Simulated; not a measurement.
# Tl2Cl2AgNMn3, PBE: a self-consistent calculation at fixed positions

Program: an electronic-structure code (development build), plane waves with its own PAW datasets. The cell is a stack of two films. It was generated, and needn't be a real material.

## Input

Lengths are in Å, energies in eV and positions fractional. Keys for the starting density, mixing and convergence are left out.

```yaml
crystal:
  lattice:
    - [3.836711, 0.023726, 0.188097]
    - [-0.023726, -3.837185, -0.036592]
    - [0.585492, 0.113899, 12.114523]
  atoms:
    - { symbol: Tl, position: [0.484412, 0.042642, 0.231041] }
    - { symbol: Tl, position: [0.48094, 0.035219, 0.535621] }
    - { symbol: Cl, position: [0.002413, 0.563306, 0.070564] }
    - { symbol: Cl, position: [0.008117, 0.553201, 0.38407] }
    - { symbol: Ag, position: [0.12804, 0.477407, 0.866535] }
    - { symbol: "N", position: [0.628223, 0.984862, 0.699678] }
    - { symbol: Mn, position: [0.129921, 0.971984, 0.706927] }
    - { symbol: Mn, position: [0.625976, 0.973193, 0.872177] }
    - { symbol: Mn, position: [0.632633, 0.458807, 0.696711] }
kpoints:
  mp_grid: { grid: [5, 5, 2], shift: [0.5, 0.0, 0.5] }
magnetization:
  spin_polarized: false
scf:
  occupations: { method: fermi_dirac }
  lower_state_search: "off"
hamiltonian:
  pseudopotentials: { kind: paw }
  xc: pbe
basis:
  ecutwfc: 420
```

## Result

- Free energy: -44715.6855 eV per cell, -4968.4095 eV per atom (its zero depends on the PAW datasets)
- Energy extrapolated to zero smearing: -44715.4682 eV per cell
- Valence electrons: 109
- k-points at the start of the run: 25
- Spin: not polarised

Electrons near each atom are the smooth valence density's integral over a sphere (radii in Å: Tl 1.40, Cl 1.28, Ag 1.40, N 1.02, Mn 1.40). The spheres may overlap, only waves up to 11 Å⁻¹ are summed, and the values aren't ionic charges.

| Atom | Electrons |
|---|---|
| Tl 1 | 11.13 |
| Tl 2 | 11.48 |
| Cl 3 | 6.17 |
| Cl 4 | 6.16 |
| Ag 5 | 18.23 |
| N 6 | 5.17 |
| Mn 7 | 15.18 |
| Mn 8 | 14.27 |
| Mn 9 | 15.06 |

Long-wave Fourier components of the smooth valence density, as its integral over the cell times exp(-iG·r), in electrons:

| h k l | d, Å | Re | Im |
|---|---|---|---|
| 0 0 1 | 12.070 | 2.68 | 39.8 |
| 0 0 2 | 6.035 | -24.5 | 6.42 |
| 0 0 3 | 4.023 | -5.17 | 4.69 |
| 0 1 0 | 3.837 | 9.05 | -1.57 |
| 1 0 0 | 3.823 | -8.33 | -1.51 |
| 1 0 1 | 3.751 | 8.63 | -0.76 |
| 0 1 -1 | 3.675 | -10.2 | 2.21 |
| 0 1 1 | 3.637 | -8.96 | 2.37 |
| 1 0 -1 | 3.547 | 11.2 | -2.35 |
| 1 0 2 | 3.381 | 8.17 | 8.77 |
| 0 1 -2 | 3.264 | -4.17 | 11.2 |
| 0 1 2 | 3.212 | -7.69 | -7.15 |
| 1 0 -2 | 3.097 | 0.29 | -10.1 |
| 0 0 4 | 3.018 | -8.30 | 13.9 |

This state isn't known to be the ground state.
